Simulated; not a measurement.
# Hg2Sc2F4, PBE: a self-consistent calculation at fixed positions

Program: an electronic-structure code (development build), plane waves with its own PAW datasets. The cell is a known structure type with other elements put in, at an estimated volume. It was generated, and needn't be a real material.

## Input

Lengths are in Å, energies in eV and positions fractional. Keys for the starting density, mixing and convergence are left out.

```yaml
crystal:
  lattice:
    - [1.739225, 3.012425, 0.0]
    - [-1.739225, 3.012425, 0.0]
    - [0.0, 0.0, 13.326667]
  atoms:
    - { symbol: Hg, position: [0.3333, 0.3334, 0.25] }
    - { symbol: Hg, position: [0.6666, 0.6667, 0.75] }
    - { symbol: Sc, position: [0.0, 0.0, 0.0] }
    - { symbol: Sc, position: [0.0, 0.0, 0.5] }
    - { symbol: F, position: [0.3333, 0.3334, 0.0818] }
    - { symbol: F, position: [0.6666, 0.6667, 0.5818] }
    - { symbol: F, position: [0.3333, 0.3334, 0.4182] }
    - { symbol: F, position: [0.6667, 0.6667, 0.9182] }
kpoints:
  mp_grid: { grid: [6, 6, 2], shift: [0.0, 0.0, 0.5] }
magnetization:
  spin_polarized: false
scf:
  occupations: { method: cold, width: 0.1661 }
  lower_state_search: "off"
hamiltonian:
  pseudopotentials: { kind: paw }
  xc: pbe
basis:
  ecutwfc: 420
```

## Result

- Free energy: -35135.6714 eV per cell, -4391.9589 eV per atom (its zero depends on the PAW datasets)
- Energy extrapolated to zero smearing: -35135.6562 eV per cell
- Valence electrons: 90
- k-points at the start of the run: 36
- Spin: not polarised

Electrons near each atom are the smooth valence density's integral over a sphere (radii in Å: Hg 1.40, Sc 1.40, F 0.96). The spheres may overlap, only waves up to 11 Å⁻¹ are summed, and the values aren't ionic charges.

| Atom | Electrons |
|---|---|
| Hg 1 | 18.60 |
| Hg 2 | 18.60 |
| Sc 3 | 9.50 |
| Sc 4 | 9.50 |
| F 5 | 6.72 |
| F 6 | 6.72 |
| F 7 | 6.72 |
| F 8 | 6.72 |

Long-wave Fourier components of the smooth valence density, as its integral over the cell times exp(-iG·r), in electrons:

| h k l | d, Å | Re | Im |
|---|---|---|---|
| 0 0 2 | 6.663 | -3.58 | 0.00 |
| 0 0 4 | 3.332 | 30.6 | 0.00 |
| 1 0 0 | 3.012 | -10.9 | -0.01 |
| 0 1 0 | 3.012 | -10.9 | 0.01 |
| 1 1 0 | 3.012 | -10.8 | 0.00 |
| 1 0 1 | 2.938 | -30.5 | -0.01 |
| 1 0 -1 | 2.938 | 30.5 | 0.01 |
| 0 1 1 | 2.938 | -30.5 | 0.01 |
| 0 1 -1 | 2.938 | 30.5 | -0.01 |
| 1 1 1 | 2.938 | 30.5 | 0.00 |
| 1 1 -1 | 2.938 | -30.5 | 0.00 |
| 1 0 2 | 2.745 | 17.9 | 0.01 |
| 1 0 -2 | 2.745 | 17.9 | 0.00 |
| 0 1 2 | 2.745 | 17.9 | 0.00 |

This state isn't known to be the ground state.
